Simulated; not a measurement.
# Si4Ta4Rh4, PBE: a self-consistent calculation at fixed positions

Program: an electronic-structure code (development build), plane waves with its own PAW datasets. The cell is disordered. It was generated, and needn't be a real material.

## Input

Lengths are in Å, energies in eV and positions fractional. Keys for the starting density, mixing and convergence are left out.

```yaml
crystal:
  lattice:
    - [5.625743, -1.814969, -0.994968]
    - [0.218271, 5.67132, -1.561183]
    - [-0.858249, -0.386845, 6.234961]
  atoms:
    - { symbol: Si, position: [0.397939, 0.609943, 0.726399] }
    - { symbol: Si, position: [0.041104, 0.291442, 0.785028] }
    - { symbol: Si, position: [0.621761, 0.971856, 0.023886] }
    - { symbol: Si, position: [0.413138, 0.812368, 0.49466] }
    - { symbol: Ta, position: [0.09108, 0.1942, 0.145594] }
    - { symbol: Ta, position: [0.973624, 0.699435, 0.851196] }
    - { symbol: Ta, position: [0.870036, 0.930249, 0.385239] }
    - { symbol: Ta, position: [0.706627, 0.397213, 0.00207] }
    - { symbol: Rh, position: [0.381158, 0.627639, 0.097055] }
    - { symbol: Rh, position: [0.28366, 0.034997, 0.786683] }
    - { symbol: Rh, position: [0.02824, 0.562913, 0.445636] }
    - { symbol: Rh, position: [0.577707, 0.379192, 0.370669] }
kpoints:
  mp_grid: { grid: [4, 4, 3], shift: [0.5, 0.5, 0.0] }
magnetization:
  spin_polarized: false
scf:
  occupations: { method: fermi_dirac }
  lower_state_search: "off"
hamiltonian:
  pseudopotentials: { kind: paw }
  xc: pbe
basis:
  ecutwfc: 420
```

## Result

- Free energy: -67881.2330 eV per cell, -5656.7694 eV per atom (its zero depends on the PAW datasets)
- Energy extrapolated to zero smearing: -67881.0918 eV per cell
- Valence electrons: 136
- k-points at the start of the run: 24
- Spin: not polarised

Electrons near each atom are the smooth valence density's integral over a sphere (radii in Å: Si 1.40, Ta 1.40, Rh 1.40). The spheres may overlap, only waves up to 11 Å⁻¹ are summed, and the values aren't ionic charges.

| Atom | Electrons |
|---|---|
| Si 1 | 4.17 |
| Si 2 | 4.17 |
| Si 3 | 4.15 |
| Si 4 | 3.90 |
| Ta 5 | 11.49 |
| Ta 6 | 11.45 |
| Ta 7 | 11.29 |
| Ta 8 | 11.44 |
| Rh 9 | 16.82 |
| Rh 10 | 16.89 |
| Rh 11 | 16.92 |
| Rh 12 | 16.28 |

Long-wave Fourier components of the smooth valence density, as the integral over the cell of the density times exp(-iG·r), in electrons:

| h k l | d, Å | Re | Im |
|---|---|---|---|
| 0 0 1 | 5.535 | 6.83 | -11.7 |
| 1 0 0 | 5.439 | 7.09 | -8.15 |
| 0 1 0 | 5.248 | -17.4 | 3.15 |
| 0 1 -1 | 4.952 | 9.46 | -19.7 |
| 1 0 -1 | 4.891 | -23.0 | -13.3 |
| 1 -1 0 | 4.621 | 0.06 | -17.1 |
| 1 1 -1 | 3.696 | -0.27 | -0.96 |
| 1 -1 1 | 3.628 | 22.5 | -2.24 |
| 1 -1 -1 | 3.471 | -14.3 | 15.7 |
| 1 0 1 | 3.313 | 2.46 | -3.50 |
| 1 1 0 | 3.272 | 10.9 | -1.88 |
| 0 1 1 | 3.209 | -3.17 | 14.7 |
| 0 1 -2 | 3.008 | -20.1 | 6.64 |
| 1 0 -2 | 2.948 | 16.3 | 3.77 |

This state isn't known to be the ground state.
